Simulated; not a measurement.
# GeMnF6, r2SCAN +U: a self-consistent calculation at fixed positions

Program: an electronic-structure code (development build), plane waves with its own PAW datasets. The cell is a known structure type with other elements put in, then strained and with its atoms displaced. It was generated, and needn't be a real material.

## Input

Lengths are in Å, energies in eV and positions fractional. Keys for the starting density, mixing and convergence are left out.

```yaml
crystal:
  lattice:
    - [2.500262, 4.262526, -0.017841]
    - [-2.690059, 4.372106, -0.059713]
    - [0.099735, -2.917209, 4.655308]
  atoms:
    - { symbol: Ge, position: [0.006368, 0.009901, 0.992908] }
    - { symbol: Mn, position: [0.493924, 0.50929, 0.491754] }
    - { symbol: F, position: [0.432564, 0.814211, 0.272987] }
    - { symbol: F, position: [0.04743, 0.438287, 0.258289] }
    - { symbol: F, position: [0.800217, 0.001438, 0.222803] }
    - { symbol: F, position: [0.612231, 0.204788, 0.7538] }
    - { symbol: F, position: [0.997075, 0.572404, 0.761312] }
    - { symbol: F, position: [0.171483, 0.990837, 0.79087] }
kpoints:
  mp_grid: { grid: [4, 4, 4], shift: [0.0, 0.0, 0.5] }
magnetization:
  spin_polarized: true
scf:
  occupations: { method: fermi_dirac, width: 0.0129 }
hamiltonian:
  pseudopotentials: { kind: paw }
  xc: r2scan
  hubbard:
    projectors: all-electron-ortho-atomic
    sites: [{ species: Mn, l: d, u_eff: 2.16 }]
total_charge: -2
basis:
  ecutwfc: 500
```

## Result

- Free energy: -13052.7055 eV per cell, -1631.5882 eV per atom (its zero depends on the PAW datasets)
- Energy extrapolated to zero smearing: -13052.7055 eV per cell
- Valence electrons: 73
- k-points at the start of the run: 32
- Spin: collinear
- Total spin moment of the cell: about 5.0 μB

Electrons near each atom are the smooth valence density's integral over a sphere (radii in Å: Ge 1.40, Mn 1.40, F 0.96). The spheres may overlap, only waves up to 11 Å⁻¹ are summed, and the values aren't ionic charges. The spin moments are the program's own, from other spheres that don't overlap.

| Atom | Electrons | Spin moment, μB |
|---|---|---|
| Ge 1 | 14.86 | 0.00 |
| Mn 2 | 13.81 | 4.17 |
| F 3 | 6.78 | 0.03 |
| F 4 | 6.80 | 0.04 |
| F 5 | 6.78 | 0.02 |
| F 6 | 6.81 | 0.02 |
| F 7 | 6.78 | 0.02 |
| F 8 | 6.97 | 0.01 |

Eigenvalues of the Hubbard occupation matrices (spin up; spin down):

- Mn 2 3d: 0.99 1.00 1.00 1.00 1.00; 0.01 0.02 0.04 0.10 0.11

Long-wave Fourier components of the smooth valence density, as its integral over the cell times exp(-iG·r), in electrons:

| h k l | d, Å | Re | Im |
|---|---|---|---|
| 0 0 1 | 4.628 | 1.20 | -0.38 |
| 0 1 0 | 4.280 | 4.50 | 0.45 |
| 1 0 0 | 4.168 | 5.87 | -0.62 |
| 1 1 -1 | 4.139 | 4.39 | -3.92 |
| 0 1 -1 | 3.834 | 18.2 | -2.21 |
| 1 0 -1 | 3.687 | 21.2 | -2.80 |
| 1 1 0 | 3.637 | 17.9 | 0.81 |
| 1 1 -2 | 2.727 | 17.5 | -4.80 |
| 0 1 1 | 2.727 | 25.9 | -1.32 |
| 1 0 1 | 2.722 | 22.6 | 2.79 |
| 1 -1 0 | 2.593 | 5.54 | 2.93 |
| 1 2 -1 | 2.562 | 4.65 | -3.57 |
| 2 1 -1 | 2.471 | 3.95 | -2.51 |
| 0 1 -2 | 2.392 | -2.37 | -0.12 |

This state isn't known to be the ground state.
